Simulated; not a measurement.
# Al2Si4Er4, r2SCAN: a self-consistent calculation at fixed positions

Program: an electronic-structure code (development build), plane waves with its own PAW datasets. The cell is a known structure type with other elements put in, then strained and with its atoms displaced. It was generated, and needn't be a real material.

## Input

Lengths are in Å, energies in eV and positions fractional. Keys for the starting density, mixing and convergence are left out.

```yaml
crystal:
  lattice:
    - [0.024172, 5.608401, 0.016273]
    - [4.95433, -2.782668, -0.03194]
    - [1.972714, -0.013111, -7.306148]
  atoms:
    - { symbol: Al, position: [0.16442, 0.003934, 0.239856] }
    - { symbol: Al, position: [0.854712, 0.015342, 0.758753] }
    - { symbol: Si, position: [0.260767, 0.267669, 0.494029] }
    - { symbol: Si, position: [0.999111, 0.730783, 0.976538] }
    - { symbol: Si, position: [0.739945, 0.702954, 0.497722] }
    - { symbol: Si, position: [0.998217, 0.284982, 0.995415] }
    - { symbol: Er, position: [0.48341, 0.721917, 0.142914] }
    - { symbol: Er, position: [0.786193, 0.302914, 0.345605] }
    - { symbol: Er, position: [0.48134, 0.280644, 0.835581] }
    - { symbol: Er, position: [0.210899, 0.699477, 0.639127] }
kpoints:
  mp_grid: { grid: [4, 4, 3], shift: [0.5, 0.5, 0.5] }
magnetization:
  spin_polarized: false
scf:
  occupations: { method: fermi_dirac, width: 0.0445 }
  lower_state_search: standard
hamiltonian:
  pseudopotentials: { kind: paw }
  xc: r2scan
basis:
  ecutwfc: 500
```

## Result

- Free energy: -52029.1300 eV per cell, -5202.9130 eV per atom (its zero depends on the PAW datasets)
- Energy extrapolated to zero smearing: -52028.8845 eV per cell
- Valence electrons: 110
- k-points at the start of the run: 24
- Spin: not polarised

Electrons near each atom are the smooth valence density's integral over a sphere (radii in Å: Al 1.40, Si 1.40, Er 1.40). The spheres may overlap, only waves up to 11 Å⁻¹ are summed, and the values aren't ionic charges.

| Atom | Electrons |
|---|---|
| Al 1 | 2.12 |
| Al 2 | 2.19 |
| Si 3 | 3.44 |
| Si 4 | 3.48 |
| Si 5 | 3.39 |
| Si 6 | 3.48 |
| Er 7 | 20.01 |
| Er 8 | 20.02 |
| Er 9 | 20.06 |
| Er 10 | 20.04 |

Long-wave Fourier components of the smooth valence density, as its integral over the cell times exp(-iG·r), in electrons:

| h k l | d, Å | Re | Im |
|---|---|---|---|
| 0 0 1 | 7.296 | -1.21 | 0.80 |
| 1 0 0 | 4.860 | -21.2 | -4.06 |
| 1 -1 0 | 4.819 | -23.7 | -0.34 |
| 0 1 0 | 4.788 | -16.9 | -0.11 |
| 0 1 1 | 4.602 | 5.24 | 0.73 |
| 1 0 1 | 4.311 | 5.22 | -1.66 |
| 1 -1 -1 | 4.305 | -3.97 | -1.43 |
| 1 0 -1 | 3.823 | -43.7 | -0.09 |
| 1 -1 1 | 3.787 | 41.6 | 6.98 |
| 0 0 2 | 3.648 | -15.2 | -1.60 |
| 0 1 -1 | 3.590 | 1.62 | 0.62 |
| 0 1 2 | 3.364 | 58.4 | 6.56 |
| 1 -1 -2 | 3.124 | -22.6 | -0.26 |
| 1 0 2 | 3.118 | -17.6 | 0.00 |

This state isn't known to be the ground state.
